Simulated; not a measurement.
# Ca2GdMg6, a composed functional: a self-consistent calculation at fixed positions

Program: an electronic-structure code (development build), plane waves with its own PAW datasets. The cell is a crystal's, with a point defect. It was generated, and needn't be a real material.

## Input

Lengths are in Å, energies in eV and positions fractional. Keys for the starting density, mixing and convergence are left out.

```yaml
crystal:
  lattice:
    - [5.358586, -0.115506, -0.023996]
    - [-2.779324, 4.795806, -0.154187]
    - [-0.033425, -0.267301, 7.204127]
  atoms:
    - { symbol: Ca, position: [0.50528, 0.481443, 0.14539] }
    - { symbol: Gd, position: [0.010801, 0.510152, 0.848176] }
    - { symbol: Ca, position: [0.501582, 0.002041, 0.489159] }
    - { symbol: Mg, position: [0.868067, 0.187812, 0.169249] }
    - { symbol: Mg, position: [0.686562, 0.847375, 0.830649] }
    - { symbol: Mg, position: [0.830911, 0.679876, 0.509911] }
    - { symbol: Mg, position: [0.153276, 0.827224, 0.171522] }
    - { symbol: Mg, position: [0.36505, 0.184705, 0.856637] }
    - { symbol: Mg, position: [0.185052, 0.357406, 0.488409] }
kpoints:
  mp_grid: { grid: [4, 4, 3], shift: [0.0, 0.5, 0.0] }
magnetization:
  spin_polarized: false
scf:
  occupations: { method: fermi_dirac, width: 0.0393 }
  lower_state_search: standard
hamiltonian:
  pseudopotentials: { kind: paw }
  xc: { exchange: r2scan, correlation: pbesol }
basis:
  ecutwfc: 500
```

## Result

- Free energy: -24564.0982 eV per cell, -2729.3442 eV per atom (its zero depends on the PAW datasets)
- Energy extrapolated to zero smearing: -24564.0850 eV per cell
- Valence electrons: 98
- k-points at the start of the run: 24
- Spin: not polarised

Electrons near each atom are the smooth valence density's integral over a sphere (radii in Å: Ca 1.40, Gd 1.40, Mg 1.40). The spheres may overlap, only waves up to 11 Å⁻¹ are summed, and the values aren't ionic charges.

| Atom | Electrons |
|---|---|
| Ca 1 | 8.75 |
| Gd 2 | 16.12 |
| Ca 3 | 8.65 |
| Mg 4 | 9.14 |
| Mg 5 | 9.11 |
| Mg 6 | 9.10 |
| Mg 7 | 9.16 |
| Mg 8 | 9.17 |
| Mg 9 | 9.09 |

Long-wave Fourier components of the smooth valence density, as its integral over the cell times exp(-iG·r), in electrons:

| h k l | d, Å | Re | Im |
|---|---|---|---|
| 0 0 1 | 7.190 | 6.58 | 4.59 |
| 1 -1 0 | 4.748 | -4.70 | -0.84 |
| 0 1 0 | 4.725 | -7.57 | -0.22 |
| 1 0 0 | 4.575 | 8.01 | -0.22 |
| 0 1 -1 | 4.087 | -0.34 | 2.29 |
| 1 -1 1 | 4.011 | -4.17 | -5.14 |
| 1 0 -1 | 3.941 | 5.48 | -1.23 |
| 1 -1 -1 | 3.915 | -3.94 | 0.59 |
| 0 1 1 | 3.824 | -4.83 | -7.21 |
| 1 0 1 | 3.784 | 0.43 | 0.14 |
| 0 0 2 | 3.595 | 1.88 | 7.27 |
| 0 1 -2 | 2.966 | -4.63 | 2.03 |
| 1 -1 2 | 2.903 | 3.57 | -5.17 |
| 1 0 -2 | 2.890 | -5.05 | -1.64 |

This state isn't known to be the ground state.
